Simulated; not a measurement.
# BaTaP2S8, PBE with spin-orbit coupling: a self-consistent calculation at fixed positions

Program: an electronic-structure code (development build), plane waves with its own PAW datasets. The cell is a known structure type with other elements put in, at an estimated volume. It was generated, and needn't be a real material.

## Input

Lengths are in Å, energies in eV and positions fractional. Keys for the starting density, mixing and convergence are left out.

```yaml
crystal:
  lattice:
    - [4.921131, 3.161906, 0.0]
    - [4.921131, -3.161906, 0.0]
    - [0.780381, 0.0, -9.336232]
  atoms:
    - { symbol: Ba, position: [0.0, 0.0, 0.0] }
    - { symbol: Ta, position: [0.0, 0.0, 0.5] }
    - { symbol: P, position: [0.6294, 0.6294, 0.7101] }
    - { symbol: P, position: [0.3706, 0.3706, 0.2899] }
    - { symbol: S, position: [0.2852, 0.7632, 0.6877] }
    - { symbol: S, position: [0.2368, 0.7148, 0.3123] }
    - { symbol: S, position: [0.7148, 0.2368, 0.3123] }
    - { symbol: S, position: [0.7632, 0.2852, 0.6877] }
    - { symbol: S, position: [0.7652, 0.7652, 0.5608] }
    - { symbol: S, position: [0.2348, 0.2348, 0.4392] }
    - { symbol: S, position: [0.6862, 0.6862, 0.8878] }
    - { symbol: S, position: [0.3138, 0.3138, 0.1122] }
kpoints:
  mp_grid: { grid: [4, 4, 2], shift: [0.0, 0.0, 0.0] }
magnetization:
  noncollinear: true
  spin_orbit: true
scf:
  occupations: { method: fermi_dirac, width: 0.0208 }
hamiltonian:
  pseudopotentials: { kind: paw_fr }
  xc: pbe
basis:
  ecutwfc: 420
```

## Result

- Free energy: -24639.1660 eV per cell, -2053.2638 eV per atom (its zero depends on the PAW datasets)
- Energy extrapolated to zero smearing: -24639.1656 eV per cell
- Valence electrons: 81
- k-points at the start of the run: 14
- Spin: spinor wavefunctions, with every site's spin moment under 0.01 μB

Electrons near each atom are the smooth valence density's integral over a sphere (radii in Å: Ba 1.40, Ta 1.40, P 1.39, S 1.32). The spheres may overlap, only waves up to 11 Å⁻¹ are summed, and the values aren't ionic charges.

| Atom | Electrons |
|---|---|
| Ba 1 | 7.27 |
| Ta 2 | 11.40 |
| P 3 | 7.15 |
| P 4 | 7.15 |
| S 5 | 5.82 |
| S 6 | 5.82 |
| S 7 | 5.82 |
| S 8 | 5.82 |
| S 9 | 5.84 |
| S 10 | 5.84 |
| S 11 | 5.77 |
| S 12 | 5.77 |

Long-wave Fourier components of the smooth valence density, as its integral over the cell times exp(-iG·r), in electrons:

| h k l | d, Å | Re | Im |
|---|---|---|---|
| 0 0 1 | 9.336 | -15.8 | 0.00 |
| 0 1 0 | 5.315 | 7.77 | 0.00 |
| 1 0 0 | 5.315 | 7.77 | 0.00 |
| 1 1 0 | 4.904 | 17.5 | 0.00 |
| 0 1 1 | 4.711 | -18.3 | 0.00 |
| 1 0 1 | 4.711 | -18.3 | 0.00 |
| 0 0 2 | 4.668 | 5.08 | 0.00 |
| 0 1 -1 | 4.532 | 7.41 | 0.00 |
| 1 0 -1 | 4.532 | 7.41 | 0.00 |
| 1 1 1 | 4.498 | 7.59 | 0.00 |
| 1 1 -1 | 4.200 | -19.0 | 0.00 |
| 0 1 2 | 3.589 | 15.7 | 0.00 |
| 1 0 2 | 3.589 | 15.7 | 0.00 |
| 1 1 2 | 3.531 | -1.47 | 0.00 |

This state isn't known to be the ground state.
